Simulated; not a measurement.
# Sb4Nd2Co4, BLYP +U: a self-consistent calculation at fixed positions

Program: an electronic-structure code (development build), plane waves with its own PAW datasets. The cell is a known structure type with other elements put in, at an estimated volume. It was generated, and needn't be a real material.

## Input

Lengths are in Å, energies in eV and positions fractional. Keys for the starting density, mixing and convergence are left out.

```yaml
crystal:
  lattice:
    - [4.2717491, 4.2717491, 0.0]
    - [-4.2717491, 4.2717491, 0.0]
    - [2.13587455, 2.13587455, -4.92568982]
  atoms:
    - { symbol: Sb, position: [0.375, 0.0, 0.25] }
    - { symbol: Sb, position: [0.875, 0.5, 0.25] }
    - { symbol: Sb, position: [0.125, 0.5, 0.75] }
    - { symbol: Sb, position: [0.625, 0.0, 0.75] }
    - { symbol: Nd, position: [0.0, 0.0, 0.0] }
    - { symbol: Nd, position: [0.5, 0.5, 0.0] }
    - { symbol: Co, position: [0.0, 0.75, 0.5] }
    - { symbol: Co, position: [0.5, 0.25, 0.5] }
    - { symbol: Co, position: [0.0, 0.25, 0.5] }
    - { symbol: Co, position: [0.5, 0.75, 0.5] }
  symmetry: { detect: false, time_reversal: true }
kpoints:
  mp_grid: { grid: [4, 3, 4], shift: [0.0, 0.0, 0.5] }
magnetization:
  spin_polarized: true
scf:
  occupations: { method: fermi_dirac }
  lower_state_search: "off"
hamiltonian:
  pseudopotentials: { kind: paw }
  xc: blyp
  hubbard:
    projectors: atomic
    sites:
      - { species: Co, l: d, u_eff: 1.92 }
      - { species: Nd, l: f, u_eff: 3.42 }
basis:
  ecutwfc: 420
```

## Result

- Free energy: -61238.7691 eV per cell, -6123.8769 eV per atom (its zero depends on the PAW datasets)
- Energy extrapolated to zero smearing: -61238.7020 eV per cell
- Valence electrons: 156
- k-points at the start of the run: 24
- Spin: collinear
- Total spin moment of the cell: about 9.6 μB

Electrons near each atom are the smooth valence density's integral over a sphere (radii in Å: Sb 1.40, Nd 1.40, Co 1.39). The spheres may overlap, only waves up to 11 Å⁻¹ are summed, and the values aren't ionic charges. The spin moments are the program's own, from other spheres that don't overlap.

| Atom | Electrons | Spin moment, μB |
|---|---|---|
| Sb 1 | 13.70 | -0.01 |
| Sb 2 | 13.70 | -0.01 |
| Sb 3 | 13.70 | -0.01 |
| Sb 4 | 13.70 | -0.01 |
| Nd 5 | 11.58 | 3.10 |
| Nd 6 | 11.58 | 3.10 |
| Co 7 | 17.01 | 0.85 |
| Co 8 | 17.01 | 0.85 |
| Co 9 | 17.01 | 0.85 |
| Co 10 | 17.01 | 0.85 |

Long-wave Fourier components of the smooth valence density, as its integral over the cell times exp(-iG·r), in electrons:

| h k l | d, Å | Re | Im |
|---|---|---|---|
| 0 0 1 | 4.926 | -40.3 | 0.00 |
| 1 1 0 | 3.919 | -13.1 | 0.00 |
| 1 1 1 | 3.919 | -13.1 | 0.00 |
| 1 -1 0 | 3.919 | -13.1 | 0.00 |
| 1 -1 1 | 3.919 | -13.1 | 0.00 |
| 0 2 0 | 3.021 | -2.21 | 0.00 |
| 2 0 1 | 3.021 | -2.19 | 0.00 |
| 1 1 2 | 2.603 | 32.8 | 0.00 |
| 1 1 -1 | 2.603 | 32.8 | 0.00 |
| 1 -1 2 | 2.603 | 32.8 | 0.00 |
| 1 -1 -1 | 2.603 | 32.8 | 0.00 |
| 0 2 1 | 2.575 | 57.0 | 0.00 |
| 0 2 -1 | 2.575 | 57.0 | 0.00 |
| 2 0 0 | 2.575 | 57.0 | 0.00 |

This state isn't known to be the ground state. An open f shell has many self-consistent states, and a run often ends in a higher one.
